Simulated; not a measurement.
# Ru3B2Ce, PBE +U: a self-consistent calculation at fixed positions

Program: an electronic-structure code (development build), plane waves with its own PAW datasets. The cell is strained, with displaced atoms. It was generated, and needn't be a real material.

## Input

Lengths are in Å, energies in eV and positions fractional. Keys for the starting density, mixing and convergence are left out.

```yaml
crystal:
  lattice:
    - [5.70533243, -0.00804739, -0.00042742]
    - [-2.85963546, 4.93701292, -0.00218495]
    - [-0.0002313, -0.00149887, 3.0821709]
  atoms:
    - { symbol: Ru, position: [0.49323962, 0.99885102, 0.49920111], spin: 2.0 }
    - { symbol: Ru, position: [0.50751286, 0.50407205, 0.49278704], spin: 2.0 }
    - { symbol: Ru, position: [0.9995017, 0.50232592, 0.50424702], spin: 2.0 }
    - { symbol: B, position: [0.33262896, 0.66291675, 0.00351613] }
    - { symbol: B, position: [0.66780926, 0.33128628, 0.00972232] }
    - { symbol: Ce, position: [0.99922646, 0.00061128, 0.00215601], spin: 1.0 }
kpoints:
  mp_grid: { grid: [4, 4, 6], shift: [0.0, 0.0, 0.0] }
magnetization:
  spin_polarized: true
scf:
  occupations: { method: fermi_dirac }
hamiltonian:
  pseudopotentials: { kind: paw }
  xc: pbe
  hubbard:
    projectors: all-electron-ortho-atomic
    sites:
      - { species: Ce, l: f, u_eff: 2.4 }
      - { species: Ru, l: d, u_eff: 1.08 }
basis:
  ecutwfc: 420
```

## Result

- Free energy: -24522.0699 eV per cell, -4087.0116 eV per atom (its zero depends on the PAW datasets)
- Energy extrapolated to zero smearing: -24521.9859 eV per cell
- Valence electrons: 66
- k-points at the start of the run: 52
- Spin: collinear
- Total spin moment of the cell: about 0.7 μB

Electrons near each atom are the smooth valence density's integral over a sphere (radii in Å: Ru 1.40, B 1.15, Ce 1.40). The spheres may overlap, only waves up to 11 Å⁻¹ are summed, and the values aren't ionic charges. The spin moments are the program's own, from other spheres that don't overlap.

| Atom | Electrons | Spin moment, μB |
|---|---|---|
| Ru 1 | 15.32 | -0.08 |
| Ru 2 | 15.32 | -0.08 |
| Ru 3 | 15.33 | -0.08 |
| B 4 | 2.92 | 0.01 |
| B 5 | 2.94 | 0.01 |
| Ce 6 | 9.38 | 0.91 |

Long-wave Fourier components of the smooth valence density, as its integral over the cell times exp(-iG·r), in electrons:

| h k l | d, Å | Re | Im |
|---|---|---|---|
| 1 -1 0 | 4.945 | -7.22 | -0.87 |
| 0 1 0 | 4.933 | -7.24 | 0.55 |
| 1 0 0 | 4.933 | -7.18 | 0.15 |
| 0 0 1 | 3.082 | -22.1 | -0.43 |
| 1 -2 0 | 2.853 | -2.74 | -0.04 |
| 2 -1 0 | 2.853 | -2.74 | 1.16 |
| 1 1 0 | 2.846 | -2.75 | -0.97 |
| 1 -1 1 | 2.616 | 10.8 | 0.12 |
| 1 -1 -1 | 2.615 | 10.8 | 1.25 |
| 0 1 -1 | 2.615 | 10.8 | -0.55 |
| 1 0 -1 | 2.615 | 10.7 | -0.70 |
| 1 0 1 | 2.613 | 10.8 | 0.61 |
| 0 1 1 | 2.613 | 10.7 | -0.31 |
| 2 -2 0 | 2.473 | 25.5 | 0.57 |

This state isn't known to be the ground state. An open f shell has many self-consistent states, and a run often ends in a higher one.
